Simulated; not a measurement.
# Rb4W2Zn10, a composed functional +U: a self-consistent calculation at fixed positions

Program: an electronic-structure code (development build), plane waves with its own PAW datasets. The cell is a known structure type with other elements put in, at an estimated volume. It was generated, and needn't be a real material.

## Input

Lengths are in Å, energies in eV and positions fractional. Keys for the starting density, mixing and convergence are left out.

```yaml
crystal:
  lattice:
    - [4.747579, 0.0, 0.0]
    - [2.373789, -8.738704, 0.0]
    - [0.0, 0.0, -9.529167]
  atoms:
    - { symbol: Rb, position: [0.79365, 0.4127, 0.75] }
    - { symbol: Rb, position: [0.20635, 0.5873, 0.25] }
    - { symbol: Rb, position: [0.0, 0.0, 0.0] }
    - { symbol: Rb, position: [0.0, 0.0, 0.5] }
    - { symbol: W, position: [0.44323, 0.11354, 0.75] }
    - { symbol: W, position: [0.55677, 0.88646, 0.25] }
    - { symbol: Zn, position: [0.18519, 0.62962, 0.89132] }
    - { symbol: Zn, position: [0.81481, 0.37038, 0.39132] }
    - { symbol: Zn, position: [0.81481, 0.37038, 0.10868] }
    - { symbol: Zn, position: [0.18519, 0.62962, 0.60868] }
    - { symbol: Zn, position: [0.3441, 0.3118, 0.98482] }
    - { symbol: Zn, position: [0.6559, 0.6882, 0.48482] }
    - { symbol: Zn, position: [0.6559, 0.6882, 0.01518] }
    - { symbol: Zn, position: [0.3441, 0.3118, 0.51518] }
    - { symbol: Zn, position: [0.60207, 0.79586, 0.75] }
    - { symbol: Zn, position: [0.39793, 0.20414, 0.25] }
kpoints:
  mp_grid: { grid: [4, 2, 2], shift: [0.5, 0.0, 0.5] }
magnetization:
  spin_polarized: false
scf:
  occupations: { method: gaussian, width: 0.0322 }
  lower_state_search: "off"
hamiltonian:
  pseudopotentials: { kind: paw }
  xc: { exchange: { b88: 0.23, rpw86: 0.77 }, correlation: pbe }
  hubbard:
    projectors: all-electron-ortho-atomic
    sites: [{ species: W, l: d, u_eff: 1.55 }]
basis:
  ecutwfc: 420
```

## Result

- Free energy: -67515.6322 eV per cell, -4219.7270 eV per atom (its zero depends on the PAW datasets)
- Energy extrapolated to zero smearing: -67515.6319 eV per cell
- Valence electrons: 184
- k-points at the start of the run: 4
- Spin: not polarised

Electrons near each atom are the smooth valence density's integral over a sphere (radii in Å: Rb 1.40, W 1.40, Zn 1.40). The spheres may overlap, only waves up to 11 Å⁻¹ are summed, and the values aren't ionic charges.

| Atom | Electrons |
|---|---|
| Rb 1 | 7.51 |
| Rb 2 | 7.51 |
| Rb 3 | 7.53 |
| Rb 4 | 7.53 |
| W 5 | 12.06 |
| W 6 | 12.06 |
| Zn 7 | 11.11 |
| Zn 8 | 11.11 |
| Zn 9 | 11.11 |
| Zn 10 | 11.11 |
| Zn 11 | 11.16 |
| Zn 12 | 11.16 |
| Zn 13 | 11.16 |
| Zn 14 | 11.16 |
| Zn 15 | 11.14 |
| Zn 16 | 11.14 |

Eigenvalues of the Hubbard occupation matrices (for one spin):

- W 5 5d: 0.16 0.34 0.57 0.77 0.85
- W 6 5d: 0.16 0.34 0.57 0.77 0.85

Long-wave Fourier components of the smooth valence density, as its integral over the cell times exp(-iG·r), in electrons:

| h k l | d, Å | Re | Im |
|---|---|---|---|
| 0 1 0 | 8.739 | -20.2 | 0.00 |
| 0 1 1 | 6.441 | -13.8 | 0.00 |
| 0 1 -1 | 6.441 | 13.8 | 0.00 |
| 0 0 2 | 4.765 | 6.85 | 0.00 |
| 1 0 0 | 4.582 | -26.6 | 0.00 |
| 1 1 0 | 4.582 | -26.5 | 0.00 |
| 0 2 0 | 4.369 | -27.2 | 0.00 |
| 0 1 2 | 4.183 | -19.0 | 0.00 |
| 0 1 -2 | 4.183 | -19.0 | 0.00 |
| 1 0 1 | 4.129 | 9.78 | 0.00 |
| 1 0 -1 | 4.129 | -9.78 | 0.00 |
| 1 1 1 | 4.129 | -9.78 | 0.00 |
| 1 1 -1 | 4.129 | 9.78 | 0.00 |
| 0 2 1 | 3.972 | 20.0 | 0.00 |

A later search on this cell and these settings reached a state 3.2 meV per atom lower, so the state above isn't the ground state.
